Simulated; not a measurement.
# Tl2Au2PSe6, r2SCAN: a self-consistent calculation at fixed positions

Program: an electronic-structure code (development build), plane waves with its own PAW datasets. The cell is a crystal's, with a point defect. It was generated, and needn't be a real material.

## Input

Lengths are in Å, energies in eV and positions fractional. Keys for the starting density, mixing and convergence are left out.

```yaml
crystal:
  lattice:
    - [6.364455, 3.626659, 0.017418]
    - [6.373887, -3.642767, -0.022509]
    - [-2.007786, -3.67224, -7.382624]
  atoms:
    - { symbol: Tl, position: [0.050298, 0.2909, 0.77268] }
    - { symbol: Tl, position: [0.936809, 0.716472, 0.227653] }
    - { symbol: Au, position: [0.235571, 0.76321, 0.003287] }
    - { symbol: Au, position: [0.766907, 0.233574, 0.006155] }
    - { symbol: P, position: [0.618542, 0.964841, 0.6476] }
    - { symbol: Se, position: [0.410851, 0.245836, 0.186003] }
    - { symbol: Se, position: [0.576412, 0.764069, 0.816242] }
    - { symbol: Se, position: [0.002384, 0.802916, 0.667715] }
    - { symbol: Se, position: [0.507396, 0.686499, 0.32713] }
    - { symbol: Se, position: [0.007333, 0.192876, 0.325731] }
    - { symbol: Se, position: [0.47716, 0.327802, 0.675112] }
kpoints:
  mp_grid: { grid: [4, 3, 3], shift: [0.5, 0.5, 0.5] }
magnetization:
  spin_polarized: false
scf:
  occupations: { method: fermi_dirac, width: 0.0719 }
  lower_state_search: "off"
hamiltonian:
  pseudopotentials: { kind: paw }
  xc: r2scan
basis:
  ecutwfc: 500
```

## Result

- Free energy: -82870.2122 eV per cell, -7533.6557 eV per atom (its zero depends on the PAW datasets)
- Energy extrapolated to zero smearing: -82870.1326 eV per cell
- Valence electrons: 165
- k-points at the start of the run: 18
- Spin: not polarised

Electrons near each atom are the smooth valence density's integral over a sphere (radii in Å: Tl 1.40, Au 1.40, P 1.39, Se 1.40). The spheres may overlap, only waves up to 11 Å⁻¹ are summed, and the values aren't ionic charges.

| Atom | Electrons |
|---|---|
| Tl 1 | 11.11 |
| Tl 2 | 11.11 |
| Au 3 | 17.76 |
| Au 4 | 17.78 |
| P 5 | 4.38 |
| Se 6 | 14.59 |
| Se 7 | 14.92 |
| Se 8 | 14.94 |
| Se 9 | 14.73 |
| Se 10 | 14.75 |
| Se 11 | 14.94 |

Long-wave Fourier components of the smooth valence density, as its integral over the cell times exp(-iG·r), in electrons:

| h k l | d, Å | Re | Im |
|---|---|---|---|
| 0 0 1 | 7.363 | 19.5 | 1.91 |
| 1 1 0 | 6.144 | 21.6 | 1.51 |
| 1 0 -1 | 6.067 | 2.73 | 1.89 |
| 0 1 0 | 6.049 | 0.85 | 1.50 |
| 0 1 1 | 5.526 | -5.39 | 0.35 |
| 1 1 -1 | 5.481 | 27.2 | 1.15 |
| 1 0 0 | 5.472 | -4.14 | -0.03 |
| 1 1 1 | 4.204 | 6.34 | -3.38 |
| 1 0 -2 | 4.159 | 10.0 | 0.30 |
| 0 1 -1 | 4.123 | 9.53 | -2.08 |
| 0 0 2 | 3.682 | -33.2 | -3.95 |
| 1 2 0 | 3.670 | 6.76 | -0.36 |
| 2 1 -1 | 3.662 | 6.51 | -1.09 |
| 0 1 2 | 3.650 | -5.81 | -0.33 |

This state isn't known to be the ground state.
